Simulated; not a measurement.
# TeCs2H4, PBE with spin-orbit coupling: a self-consistent calculation at fixed positions

Program: an electronic-structure code (development build), plane waves with its own PAW datasets. The cell is a known structure type with other elements put in, at an estimated volume. It was generated, and needn't be a real material.

## Input

Lengths are in Å, energies in eV and positions fractional. Keys for the starting density, mixing and convergence are left out.

```yaml
crystal:
  lattice:
    - [0.0, 4.449182, 0.0]
    - [4.449182, 0.0, 0.0]
    - [2.224591, 2.224591, -7.491604]
  atoms:
    - { symbol: Te, position: [0.0, 0.0, 0.0] }
    - { symbol: Cs, position: [0.3513, 0.3513, 0.2974] }
    - { symbol: Cs, position: [0.6487, 0.6487, 0.7026] }
    - { symbol: H, position: [0.1472, 0.1472, 0.7056] }
    - { symbol: H, position: [0.8528, 0.8528, 0.2944] }
    - { symbol: H, position: [0.5, 0.0, 0.0] }
    - { symbol: H, position: [0.0, 0.5, 0.0] }
kpoints:
  mp_grid: { grid: [4, 4, 3], shift: [0.5, 0.5, 0.5] }
magnetization:
  noncollinear: true
  spin_orbit: true
scf:
  occupations: { method: fermi_dirac, width: 0.0175 }
hamiltonian:
  pseudopotentials: { kind: paw_fr }
  xc: pbe
basis:
  ecutwfc: 420
```

## Result

- Free energy: -18394.7004 eV per cell, -2627.8143 eV per atom (its zero depends on the PAW datasets)
- Energy extrapolated to zero smearing: -18394.6983 eV per cell
- Valence electrons: 38
- k-points at the start of the run: 16
- Spin: spinor wavefunctions, with every site's spin moment under 0.01 μB

Electrons near each atom are the smooth valence density's integral over a sphere (radii in Å: Te 1.40, Cs 1.40, H 0.66). The spheres may overlap, only waves up to 11 Å⁻¹ are summed, and the values aren't ionic charges.

| Atom | Electrons |
|---|---|
| Te 1 | 14.02 |
| Cs 2 | 6.70 |
| Cs 3 | 6.70 |
| H 4 | 0.59 |
| H 5 | 0.59 |
| H 6 | 0.59 |
| H 7 | 0.59 |

Long-wave Fourier components of the smooth valence density, as its integral over the cell times exp(-iG·r), in electrons:

| h k l | d, Å | Re | Im |
|---|---|---|---|
| 0 0 1 | 7.492 | 11.7 | 0.00 |
| 0 1 0 | 4.265 | 7.08 | 0.00 |
| 0 1 1 | 4.265 | 7.08 | 0.00 |
| 1 0 0 | 4.265 | 7.08 | 0.00 |
| 1 0 1 | 4.265 | 7.08 | 0.00 |
| 0 0 2 | 3.746 | 4.21 | 0.00 |
| 0 1 2 | 3.322 | 15.4 | 0.00 |
| 0 1 -1 | 3.322 | 15.5 | 0.00 |
| 1 0 2 | 3.322 | 15.4 | 0.00 |
| 1 0 -1 | 3.322 | 15.5 | 0.00 |
| 1 1 1 | 3.146 | 16.3 | 0.00 |
| 1 -1 0 | 3.146 | 16.4 | 0.00 |
| 1 1 0 | 2.901 | 5.48 | 0.00 |
| 1 1 2 | 2.901 | 5.48 | 0.00 |

This state isn't known to be the ground state.
